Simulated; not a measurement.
# F6NaTl2Ni, PBE +U: a self-consistent calculation at fixed positions

Program: an electronic-structure code (development build), plane waves with its own PAW datasets. The cell is a known structure type with other elements put in, then strained and with its atoms displaced. It was generated, and needn't be a real material.

## Input

Lengths are in Å, energies in eV and positions fractional. Keys for the starting density, mixing and convergence are left out.

```yaml
crystal:
  lattice:
    - [-0.008607, 4.314003, 4.312759]
    - [4.268264, 0.021564, 4.282588]
    - [4.263282, 4.27885, 0.026546]
  atoms:
    - { symbol: F, position: [0.818674, 0.221615, 0.253893] }
    - { symbol: F, position: [0.197406, 0.785844, 0.230106] }
    - { symbol: F, position: [0.205184, 0.757251, 0.73885] }
    - { symbol: F, position: [0.708979, 0.227999, 0.836435] }
    - { symbol: F, position: [0.222976, 0.23483, 0.784012] }
    - { symbol: F, position: [0.704811, 0.745249, 0.310946] }
    - { symbol: Na, position: [0.517535, 0.491035, 0.475089] }
    - { symbol: Tl, position: [0.303977, 0.290961, 0.180385] }
    - { symbol: Tl, position: [0.806692, 0.679542, 0.773286] }
    - { symbol: Ni, position: [0.962418, 0.979843, 0.0454], spin: 2.0 }
kpoints:
  mp_grid: { grid: [4, 4, 4], shift: [0.5, 0.0, 0.5] }
magnetization:
  spin_polarized: true
scf:
  occupations: { method: gaussian, width: 0.064 }
  lower_state_search: "off"
hamiltonian:
  pseudopotentials: { kind: paw }
  xc: pbe
  hubbard:
    projectors: all-electron-ortho-atomic
    sites: [{ l: d, u_eff: 5.63, site: 9 }]
    double_counting: amf
basis:
  ecutwfc: 420
```

## Result

- Free energy: -35068.4092 eV per cell, -3506.8409 eV per atom (its zero depends on the PAW datasets)
- Energy extrapolated to zero smearing: -35068.4008 eV per cell
- Valence electrons: 95
- k-points at the start of the run: 32
- Spin: collinear
- Total spin moment of the cell: about -0.9 μB

Electrons near each atom are the smooth valence density's integral over a sphere (radii in Å: F 0.96, Na 1.40, Tl 1.40, Ni 1.38). The spheres may overlap, only waves up to 11 Å⁻¹ are summed, and the values aren't ionic charges. The spin moments are the program's own, from other spheres that don't overlap.

| Atom | Electrons | Spin moment, μB |
|---|---|---|
| F 1 | 6.68 | -0.07 |
| F 2 | 6.71 | -0.05 |
| F 3 | 6.63 | -0.09 |
| F 4 | 6.68 | -0.06 |
| F 5 | 6.64 | -0.10 |
| F 6 | 6.68 | -0.07 |
| Na 7 | 8.69 | 0.00 |
| Tl 8 | 11.07 | -0.06 |
| Tl 9 | 11.06 | -0.06 |
| Ni 10 | 17.54 | -0.17 |

Eigenvalues of the Hubbard occupation matrices (spin up; spin down):

- Ni 10 3d: 0.08 0.86 0.99 1.00 1.00; 0.13 1.00 1.00 1.00 1.00

Long-wave Fourier components of the smooth valence density, as its integral over the cell times exp(-iG·r), in electrons:

| h k l | d, Å | Re | Im |
|---|---|---|---|
| 1 0 0 | 4.971 | 11.9 | 4.09 |
| 1 1 1 | 4.957 | 8.36 | 0.33 |
| 0 1 0 | 4.924 | 5.28 | 0.98 |
| 0 0 1 | 4.917 | 15.4 | -5.36 |
| 1 0 1 | 4.285 | 18.0 | 0.58 |
| 1 1 0 | 4.284 | 17.1 | 8.62 |
| 0 1 1 | 4.270 | 16.1 | -12.2 |
| 2 1 1 | 3.050 | 19.9 | -8.58 |
| 1 -1 0 | 3.030 | 22.7 | -5.54 |
| 1 0 -1 | 3.026 | 19.1 | -0.73 |
| 1 2 1 | 3.023 | 21.7 | 2.05 |
| 1 1 2 | 3.020 | 23.7 | -2.73 |
| 0 1 -1 | 3.010 | 21.1 | -0.89 |
| 2 0 1 | 2.595 | 5.75 | 2.20 |

This state isn't known to be the ground state.
